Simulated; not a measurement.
# TeK2Cl6, r2SCAN with spin-orbit coupling: a self-consistent calculation at fixed positions

Program: an electronic-structure code (development build), plane waves with its own PAW datasets. The cell matches entry 1010188 of the Crystallography Open Database, at 0.971 times its volume per atom.

## Input

Lengths are in Å, energies in eV and positions fractional. Keys for the starting density, mixing and convergence are left out.

```yaml
crystal:
  lattice:
    - [0.0, 7.100738, 0.0]
    - [7.100738, 0.0, 0.0]
    - [3.550369, 3.550369, -5.021024]
  atoms:
    - { symbol: Te, position: [0.0, 0.0, 0.0] }
    - { symbol: K, position: [0.25, 0.75, 0.5] }
    - { symbol: K, position: [0.75, 0.25, 0.5] }
    - { symbol: Cl, position: [0.25, 0.25, 0.5] }
    - { symbol: Cl, position: [0.75, 0.75, 0.5] }
    - { symbol: Cl, position: [0.251, 0.251, 0.0] }
    - { symbol: Cl, position: [0.251, 0.749, 0.0] }
    - { symbol: Cl, position: [0.749, 0.749, 0.0] }
    - { symbol: Cl, position: [0.749, 0.251, 0.0] }
kpoints:
  mp_grid: { grid: [3, 3, 4], shift: [0.5, 0.5, 0.5] }
magnetization:
  noncollinear: true
  spin_orbit: true
scf:
  occupations: { method: fermi_dirac, width: 0.0131 }
hamiltonian:
  pseudopotentials: { kind: paw_fr }
  xc: r2scan
basis:
  ecutwfc: 500
```

## Result

- Free energy: -16579.2191 eV per cell, -1842.1355 eV per atom (its zero depends on the PAW datasets)
- Energy extrapolated to zero smearing: -16579.2191 eV per cell
- Valence electrons: 76
- k-points at the start of the run: 12
- Spin: spinor wavefunctions, with every site's spin moment under 0.01 μB

Electrons near each atom are the smooth valence density's integral over a sphere (radii in Å: Te 1.40, K 1.40, Cl 1.28). The spheres may overlap, only waves up to 11 Å⁻¹ are summed, and the values aren't ionic charges.

| Atom | Electrons |
|---|---|
| Te 1 | 13.89 |
| K 2 | 7.77 |
| K 3 | 7.77 |
| Cl 4 | 6.22 |
| Cl 5 | 6.22 |
| Cl 6 | 6.21 |
| Cl 7 | 6.21 |
| Cl 8 | 6.21 |
| Cl 9 | 6.21 |

Long-wave Fourier components of the smooth valence density, as its integral over the cell times exp(-iG·r), in electrons:

| h k l | d, Å | Re | Im |
|---|---|---|---|
| 0 1 0 | 5.798 | 13.1 | 0.00 |
| 0 1 1 | 5.798 | 13.1 | 0.00 |
| 1 0 0 | 5.798 | 13.1 | 0.00 |
| 1 0 1 | 5.798 | 13.1 | 0.00 |
| 0 0 1 | 5.021 | 9.74 | 0.00 |
| 1 1 1 | 5.021 | 9.73 | 0.00 |
| 1 -1 0 | 5.021 | 9.73 | 0.00 |
| 1 1 0 | 3.550 | 13.2 | 0.00 |
| 1 -1 1 | 3.550 | 13.2 | 0.00 |
| 1 -1 -1 | 3.550 | 13.2 | 0.00 |
| 1 1 2 | 3.550 | 13.2 | 0.00 |
| 0 2 1 | 3.550 | 13.2 | 0.00 |
| 2 0 1 | 3.550 | 13.2 | 0.00 |
| 0 1 -1 | 3.028 | 9.18 | 0.00 |

This state isn't known to be the ground state.
